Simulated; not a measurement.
# Pd3Lu4, PBE: a self-consistent calculation at fixed positions

Program: an electronic-structure code (development build), plane waves with its own PAW datasets. The cell is a crystal's, with a point defect. It was generated, and needn't be a real material.

## Input

Lengths are in Å, energies in eV and positions fractional. Keys for the starting density, mixing and convergence are left out.

```yaml
crystal:
  lattice:
    - [3.47684, 0.016444, -3.469555]
    - [-0.000588, 6.934838, -0.033477]
    - [3.468824, -0.017033, 3.461539]
  atoms:
    - { symbol: Pd, position: [0.063993, 0.278008, 0.51684] }
    - { symbol: Pd, position: [0.994062, 0.772227, 0.484336] }
    - { symbol: Pd, position: [0.536575, 0.274085, 0.041796] }
    - { symbol: Lu, position: [0.994218, 0.987574, 0.976652] }
    - { symbol: Lu, position: [0.001371, 0.493364, 0.031084] }
    - { symbol: Lu, position: [0.484087, 0.019144, 0.506944] }
    - { symbol: Lu, position: [0.534194, 0.500873, 0.457919] }
kpoints:
  mp_grid: { grid: [4, 3, 4], shift: [0.0, 0.5, 0.0] }
magnetization:
  spin_polarized: false
scf:
  occupations: { method: fermi_dirac }
  lower_state_search: "off"
hamiltonian:
  pseudopotentials: { kind: paw }
  xc: pbe
basis:
  ecutwfc: 420
```

## Result

- Free energy: -79852.4409 eV per cell, -11407.4916 eV per atom (its zero depends on the PAW datasets)
- Energy extrapolated to zero smearing: -79852.3403 eV per cell
- Valence electrons: 154
- k-points at the start of the run: 26
- Spin: not polarised

Electrons near each atom are the smooth valence density's integral over a sphere (radii in Å: Pd 1.40, Lu 1.40). The spheres may overlap, only waves up to 11 Å⁻¹ are summed, and the values aren't ionic charges.

| Atom | Electrons |
|---|---|
| Pd 1 | 17.35 |
| Pd 2 | 17.31 |
| Pd 3 | 17.40 |
| Lu 4 | 22.81 |
| Lu 5 | 22.90 |
| Lu 6 | 22.85 |
| Lu 7 | 22.95 |

Long-wave Fourier components of the smooth valence density, as its integral over the cell times exp(-iG·r), in electrons:

| h k l | d, Å | Re | Im |
|---|---|---|---|
| 0 1 0 | 6.935 | -3.32 | -18.0 |
| 1 0 0 | 4.912 | 15.0 | 1.08 |
| 0 0 1 | 4.900 | -15.5 | -9.51 |
| 1 1 0 | 4.021 | -1.61 | 12.9 |
| 0 1 -1 | 4.015 | -0.93 | -23.3 |
| 1 -1 0 | 3.995 | 4.59 | -22.3 |
| 0 1 1 | 3.989 | -3.01 | 2.36 |
| 1 0 1 | 3.473 | 37.8 | 12.3 |
| 0 2 0 | 3.467 | 36.3 | 11.8 |
| 1 0 -1 | 3.465 | 33.0 | -0.33 |
| 1 1 -1 | 3.112 | 6.93 | 14.8 |
| 1 -1 1 | 3.105 | -11.1 | -2.81 |
| 1 1 1 | 3.105 | 14.4 | 12.2 |
| 1 -1 -1 | 3.088 | 0.99 | -4.90 |

This state isn't known to be the ground state.
